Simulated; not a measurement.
# Ni2F4, HSE06: a self-consistent calculation at fixed positions

Program: an electronic-structure code (development build), plane waves with its own PAW datasets. The cell matches entry 9009077 of the Crystallography Open Database, at 1.022 times its volume per atom.

## Input

Lengths are in Å, energies in eV and positions fractional. Keys for the starting density, mixing and convergence are left out.

```yaml
crystal:
  lattice:
    - [4.68370354, 0.0, 0.0]
    - [0.0, 4.68370354, 0.0]
    - [0.0, 0.0, 3.10554944]
  atoms:
    - { symbol: Ni, position: [0.0, 0.0, 0.0], spin: 2.0 }
    - { symbol: Ni, position: [0.5, 0.5, 0.5], spin: 2.0 }
    - { symbol: F, position: [0.302, 0.302, 0.0] }
    - { symbol: F, position: [0.198, 0.802, 0.5] }
    - { symbol: F, position: [0.698, 0.698, 0.0] }
    - { symbol: F, position: [0.802, 0.198, 0.5] }
kpoints:
  mp_grid: { grid: [2, 2, 4], shift: [0, 0, 0] }
magnetization:
  spin_polarized: true
scf:
  occupations: { method: gaussian, width: 0.073 }
  lower_state_search: full
hamiltonian:
  pseudopotentials: { kind: paw }
  xc: hse06
basis:
  ecutwfc: 420
```

## Result

The hybrid ran on the mesh above. Its free energy and density were then corrected to a 4×4×6 mesh, by adding the change that a PBE run showed between the two meshes.

- Free energy: -14911.2322 eV per cell, -2485.2054 eV per atom (its zero depends on the PAW datasets)
- Valence electrons: 64
- Spin: collinear
- Total spin moment of the cell: about 0.0 μB

Electrons near each atom are the smooth valence density's integral over a sphere (radii in Å: Ni 1.38, F 0.96). The spheres may overlap, only waves up to 11 Å⁻¹ are summed, and the values aren't ionic charges. The spin moments are the program's own, from other spheres that don't overlap.

| Atom | Electrons | Spin moment, μB |
|---|---|---|
| Ni 1 | 17.45 | -1.76 |
| Ni 2 | 17.45 | 1.76 |
| F 3 | 6.78 | 0.03 |
| F 4 | 6.78 | -0.03 |
| F 5 | 6.78 | 0.03 |
| F 6 | 6.78 | -0.03 |

Long-wave Fourier components of the smooth valence density, as its integral over the cell times exp(-iG·r), in electrons:

| h k l | d, Å | Re | Im |
|---|---|---|---|
| 1 1 0 | 3.312 | 30.2 | 0.00 |
| 1 -1 0 | 3.312 | 30.2 | 0.00 |
| 0 1 1 | 2.588 | 18.5 | 0.00 |
| 0 1 -1 | 2.588 | 18.5 | 0.00 |
| 1 0 1 | 2.588 | 18.5 | 0.00 |
| 1 0 -1 | 2.588 | 18.5 | 0.00 |
| 0 2 0 | 2.342 | 8.77 | 0.00 |
| 2 0 0 | 2.342 | 8.77 | 0.00 |
| 1 1 1 | 2.265 | -16.3 | 0.00 |
| 1 1 -1 | 2.265 | -16.3 | 0.00 |
| 1 -1 1 | 2.265 | 16.3 | 0.00 |
| 1 -1 -1 | 2.265 | 16.3 | 0.00 |
| 1 2 0 | 2.095 | 9.69 | 0.00 |
| 1 -2 0 | 2.095 | -9.69 | 0.00 |

This state isn't known to be the ground state.
